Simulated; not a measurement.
# Te4W, PBE0: a self-consistent calculation at fixed positions

Program: an electronic-structure code (development build), plane waves with its own PAW datasets. The cell is a known structure type with other elements put in, at an estimated volume. It was generated, and needn't be a real material.

## Input

Lengths are in Å, energies in eV and positions fractional. Keys for the starting density, mixing and convergence are left out.

```yaml
crystal:
  lattice:
    - [0.0, 0.0, 4.845692]
    - [3.907376, -3.907376, 2.422846]
    - [3.907376, 3.907376, -2.422846]
  atoms:
    - { symbol: Te, position: [0.4, 0.8, 0.6] }
    - { symbol: Te, position: [0.2, 0.4, 0.8] }
    - { symbol: Te, position: [0.6, 0.2, 0.4] }
    - { symbol: Te, position: [0.8, 0.6, 0.2] }
    - { symbol: W, position: [0.0, 0.0, 0.0] }
kpoints:
  mp_grid: { grid: [3, 2, 2], shift: [0, 0, 0] }
magnetization:
  spin_polarized: false
scf:
  occupations: { method: gaussian, width: 0.0113 }
hamiltonian:
  pseudopotentials: { kind: paw }
  xc: pbe0
basis:
  ecutwfc: 420
```

## Result

The hybrid ran on the mesh above. Its free energy and density were then corrected to a 5×3×3 mesh, by adding the change that a PBE run showed between the two meshes.

- Free energy: -38310.2717 eV per cell, -7662.0543 eV per atom (its zero depends on the PAW datasets)
- Valence electrons: 78
- k-points at the start of the run: 8
- Spin: not polarised

Electrons near each atom are the smooth valence density's integral over a sphere (radii in Å: Te 1.40, W 1.40). The spheres may overlap, only waves up to 11 Å⁻¹ are summed, and the values aren't ionic charges.

| Atom | Electrons |
|---|---|
| Te 1 | 13.85 |
| Te 2 | 13.86 |
| Te 3 | 13.85 |
| Te 4 | 13.86 |
| W 5 | 11.68 |

Long-wave Fourier components of the smooth valence density, as its integral over the cell times exp(-iG·r), in electrons:

| h k l | d, Å | Re | Im |
|---|---|---|---|
| 0 0 1 | 5.526 | -2.06 | 0.00 |
| 0 1 0 | 5.526 | -2.07 | 0.00 |
| 1 1 -1 | 4.118 | -2.14 | 0.00 |
| 1 0 0 | 4.118 | -2.17 | 0.00 |
| 1 0 -1 | 4.118 | -2.16 | 0.00 |
| 1 1 0 | 4.118 | -2.17 | 0.00 |
| 0 1 1 | 3.907 | -2.09 | 0.00 |
| 0 1 -1 | 3.907 | -2.11 | 0.00 |
| 1 0 -2 | 2.834 | -2.22 | 0.00 |
| 1 1 -2 | 2.834 | 42.0 | 0.00 |
| 1 0 1 | 2.834 | 42.0 | 0.00 |
| 1 1 1 | 2.834 | -2.23 | 0.00 |
| 1 2 0 | 2.834 | 42.0 | 0.00 |
| 1 2 -1 | 2.834 | -2.22 | 0.00 |

This state isn't known to be the ground state.
